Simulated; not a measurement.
# HgO2, ωPBEh with spin-orbit coupling: a self-consistent calculation at fixed positions

Program: an electronic-structure code (development build), plane waves with its own PAW datasets. The cell matches entry 1541145 of the Crystallography Open Database, at 1.000 times its volume per atom.

## Input

Lengths are in Å, energies in eV and positions fractional. Keys for the starting density, mixing and convergence are left out.

```yaml
crystal:
  lattice:
    - [2.23515, 2.729661, 0.0]
    - [2.23515, -2.729661, 0.0]
    - [1.113775, 0.0, -3.338384]
  atoms:
    - { symbol: Hg, position: [0.0, 0.0, 0.0] }
    - { symbol: O, position: [0.476, 0.476, 0.72] }
    - { symbol: O, position: [0.524, 0.524, 0.28] }
kpoints:
  mp_grid: { grid: [3, 3, 3], shift: [0, 0, 0] }
magnetization:
  noncollinear: true
  spin_orbit: true
scf:
  occupations: { method: fermi_dirac }
hamiltonian:
  pseudopotentials: { kind: paw_fr }
  xc: wpbeh
basis:
  ecutwfc: 420
```

## Result

The hybrid ran on the mesh above. Its free energy and density were then corrected to a 5×5×5 mesh, by adding the change that a PBE run showed between the two meshes.

- Free energy: -14948.9123 eV per cell, -4982.9708 eV per atom (its zero depends on the PAW datasets)
- Valence electrons: 32
- k-points at the start of the run: 10
- Spin: spinor wavefunctions, with every site's spin moment under 0.01 μB

Electrons near each atom are the smooth valence density's integral over a sphere (radii in Å: Hg 1.40, O 0.95). The spheres may overlap, only waves up to 11 Å⁻¹ are summed, and the values aren't ionic charges.

| Atom | Electrons |
|---|---|
| Hg 1 | 18.63 |
| O 2 | 5.66 |
| O 3 | 5.66 |

Long-wave Fourier components of the smooth valence density, as the integral over the cell of the density times exp(-iG·r), in electrons:

| h k l | d, Å | Re | Im |
|---|---|---|---|
| 0 1 0 | 3.349 | 4.31 | 0.00 |
| 1 0 0 | 3.349 | 4.31 | 0.00 |
| 0 0 1 | 3.338 | 11.9 | 0.00 |
| 0 1 1 | 2.730 | 14.1 | 0.00 |
| 1 0 1 | 2.730 | 14.1 | 0.00 |
| 1 -1 0 | 2.730 | 19.4 | 0.00 |
| 1 1 0 | 2.120 | 14.7 | 0.00 |
| 1 1 1 | 2.119 | 5.70 | 0.00 |
| 0 1 -1 | 2.115 | 8.72 | 0.00 |
| 1 0 -1 | 2.115 | 8.72 | 0.00 |
| 1 -1 1 | 2.113 | 7.39 | 0.00 |
| 1 -1 -1 | 2.113 | 7.39 | 0.00 |
| 0 2 0 | 1.675 | 9.76 | 0.00 |
| 2 0 0 | 1.675 | 9.76 | 0.00 |

This state isn't known to be the ground state.
